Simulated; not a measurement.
# Si6Mn6Nd3, a composed functional: a self-consistent calculation at fixed positions

Program: an electronic-structure code (development build), plane waves with its own PAW datasets. The cell is a slab in vacuum. It was generated, and needn't be a real material.

## Input

Lengths are in Å, energies in eV and positions fractional. Keys for the starting density, mixing and convergence are left out.

```yaml
crystal:
  lattice:
    - [3.956296, 0.0, 0.0]
    - [1.923927, 5.571521, 0.0]
    - [0.0, 0.0, 27.1518254]
  atoms:
    - { symbol: Si, position: [0.393347, 0.276672, 0.33007364] }
    - { symbol: Si, position: [0.240276, 0.50757, 0.45527536] }
    - { symbol: Si, position: [0.14234, 0.797189, 0.60584963] }
    - { symbol: Si, position: [0.564701, 0.890948, 0.37688663] }
    - { symbol: Si, position: [0.462491, 0.104499, 0.49313062] }
    - { symbol: Si, position: [0.316428, 0.349484, 0.64119705] }
    - { symbol: Mn, position: [0.121071, 0.679595, 0.38119479] }
    - { symbol: Mn, position: [0.058227, 0.918419, 0.51336873] }
    - { symbol: Mn, position: [0.01439, 0.07147, 0.65078032] }
    - { symbol: Mn, position: [0.724346, 0.558162, 0.31305446] }
    - { symbol: Mn, position: [0.601325, 0.76867, 0.45282264] }
    - { symbol: Mn, position: [0.503797, 0.971203, 0.58034419] }
    - { symbol: Nd, position: [0.911928, 0.189388, 0.41718754] }
    - { symbol: Nd, position: [0.793059, 0.468311, 0.5607486] }
    - { symbol: Nd, position: [0.712444, 0.64144, 0.68694554] }
kpoints:
  mp_grid: { grid: [5, 3, 1], shift: [0.0, 0.5, 0.0] }
magnetization:
  spin_polarized: false
scf:
  occupations: { method: methfessel_paxton, width: 0.025 }
hamiltonian:
  pseudopotentials: { kind: paw }
  xc: { exchange: r2scan, correlation: pbesol }
efield:
  axis: 3
  dipole_correction: true
  amplitude: -0.058
basis:
  ecutwfc: 500
```

## Result

- Free energy: -49345.7758 eV per cell, -3289.7184 eV per atom (its zero depends on the PAW datasets)
- Energy extrapolated to zero smearing: -49345.7758 eV per cell
- Valence electrons: 156
- k-points at the start of the run: 8
- Spin: not polarised

Electrons near each atom are the smooth valence density's integral over a sphere (radii in Å: Si 1.40, Mn 1.40, Nd 1.40). The spheres may overlap, only waves up to 11 Å⁻¹ are summed, and the values aren't ionic charges.

| Atom | Electrons |
|---|---|
| Si 1 | 3.22 |
| Si 2 | 3.75 |
| Si 3 | 4.43 |
| Si 4 | 4.05 |
| Si 5 | 4.04 |
| Si 6 | 3.55 |
| Mn 7 | 14.87 |
| Mn 8 | 14.75 |
| Mn 9 | 14.83 |
| Mn 10 | 14.14 |
| Mn 11 | 15.05 |
| Mn 12 | 14.84 |
| Nd 13 | 11.70 |
| Nd 14 | 11.55 |
| Nd 15 | 11.58 |

Long-wave Fourier components of the smooth valence density, as its integral over the cell times exp(-iG·r), in electrons:

| h k l | d, Å | Re | Im |
|---|---|---|---|
| 0 0 1 | 27.152 | -116 | 1.39 |
| 0 0 2 | 13.576 | 32.9 | -0.87 |
| 0 0 3 | 9.051 | 23.3 | -1.36 |
| 0 0 4 | 6.788 | -24.1 | 3.37 |
| 0 1 0 | 5.572 | 7.43 | 27.1 |
| 0 1 1 | 5.458 | -7.73 | -1.64 |
| 0 1 -1 | 5.458 | -20.6 | -38.8 |
| 0 0 5 | 5.430 | -0.08 | -3.03 |
| 0 1 2 | 5.154 | 12.4 | -14.0 |
| 0 1 -2 | 5.154 | 34.5 | 28.2 |
| 0 1 3 | 4.745 | -7.82 | 6.53 |
| 0 1 -3 | 4.745 | -28.7 | -8.21 |
| 0 0 6 | 4.525 | 7.63 | -0.74 |
| 0 1 4 | 4.307 | -3.08 | 12.6 |

This state isn't known to be the ground state.
